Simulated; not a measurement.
# S4Nb2Na2, PBEsol with spin-orbit coupling: a self-consistent calculation at fixed positions

Program: an electronic-structure code (development build), plane waves with its own PAW datasets. The cell is strained, with displaced atoms. It was generated, and needn't be a real material. It carries a charge of -1 e.

## Input

Lengths are in Å, energies in eV and positions fractional. Keys for the starting density, mixing and convergence are left out.

```yaml
crystal:
  lattice:
    - [1.749198, 2.933854, 0.045799]
    - [-1.723051, 2.918758, -0.028444]
    - [0.320262, 0.043224, 14.683148]
  atoms:
    - { symbol: S, position: [0.337153, 0.32481, 0.142589] }
    - { symbol: S, position: [0.659756, 0.678508, 0.641931] }
    - { symbol: S, position: [0.329291, 0.320485, 0.359387] }
    - { symbol: S, position: [0.66095, 0.684871, 0.855537] }
    - { symbol: Nb, position: [0.009091, 0.006694, 0.250617], spin: 1, spin_axis: [0.02181, 0.00294, 0.99976] }
    - { symbol: Nb, position: [0.014641, 0.989529, 0.750714], spin: 1, spin_axis: [0.02181, 0.00294, 0.99976] }
    - { symbol: Na, position: [0.0047, 0.974687, 0.992556] }
    - { symbol: Na, position: [0.004716, 0.000882, 0.501888] }
kpoints:
  mp_grid: { grid: [6, 6, 2], shift: [0.0, 0.0, 0.0] }
magnetization:
  noncollinear: true
  spin_orbit: true
scf:
  occupations: { method: fermi_dirac, width: 0.0648 }
hamiltonian:
  pseudopotentials: { kind: paw_fr }
  xc: pbesol
total_charge: -1
basis:
  ecutwfc: 420
```

## Result

- Free energy: -15483.8879 eV per cell, -1935.4860 eV per atom (its zero depends on the PAW datasets)
- Energy extrapolated to zero smearing: -15483.8717 eV per cell
- Valence electrons: 69
- k-points at the start of the run: 72
- Spin: spinor wavefunctions, with every site's spin moment under 0.01 μB

Electrons near each atom are the smooth valence density's integral over a sphere (radii in Å: S 1.32, Nb 1.40, Na 1.40). The spheres may overlap, only waves up to 11 Å⁻¹ are summed, and the values aren't ionic charges.

| Atom | Electrons |
|---|---|
| S 1 | 5.50 |
| S 2 | 5.51 |
| S 3 | 5.51 |
| S 4 | 5.56 |
| Nb 5 | 11.48 |
| Nb 6 | 11.51 |
| Na 7 | 8.39 |
| Na 8 | 8.39 |

Long-wave Fourier components of the smooth valence density, as the integral over the cell of the density times exp(-iG·r), in electrons:

| h k l | d, Å | Re | Im |
|---|---|---|---|
| 0 0 1 | 14.673 | -0.13 | 0.59 |
| 0 0 2 | 7.336 | -10.9 | 0.76 |
| 0 0 3 | 4.891 | -0.26 | 1.12 |
| 0 0 4 | 3.668 | 17.8 | 0.67 |
| 1 0 0 | 2.996 | 21.3 | -1.50 |
| 0 1 0 | 2.973 | 22.1 | 1.25 |
| 1 0 1 | 2.959 | -6.65 | 0.26 |
| 0 0 5 | 2.935 | 0.21 | 1.86 |
| 0 1 -1 | 2.934 | 7.84 | 0.66 |
| 1 1 0 | 2.926 | 20.6 | -0.26 |
| 1 0 -1 | 2.913 | 6.36 | -0.17 |
| 0 1 1 | 2.895 | -7.72 | 1.59 |
| 1 1 1 | 2.873 | 5.79 | 1.63 |
| 1 1 -1 | 2.867 | -5.73 | 0.73 |

This state isn't known to be the ground state.
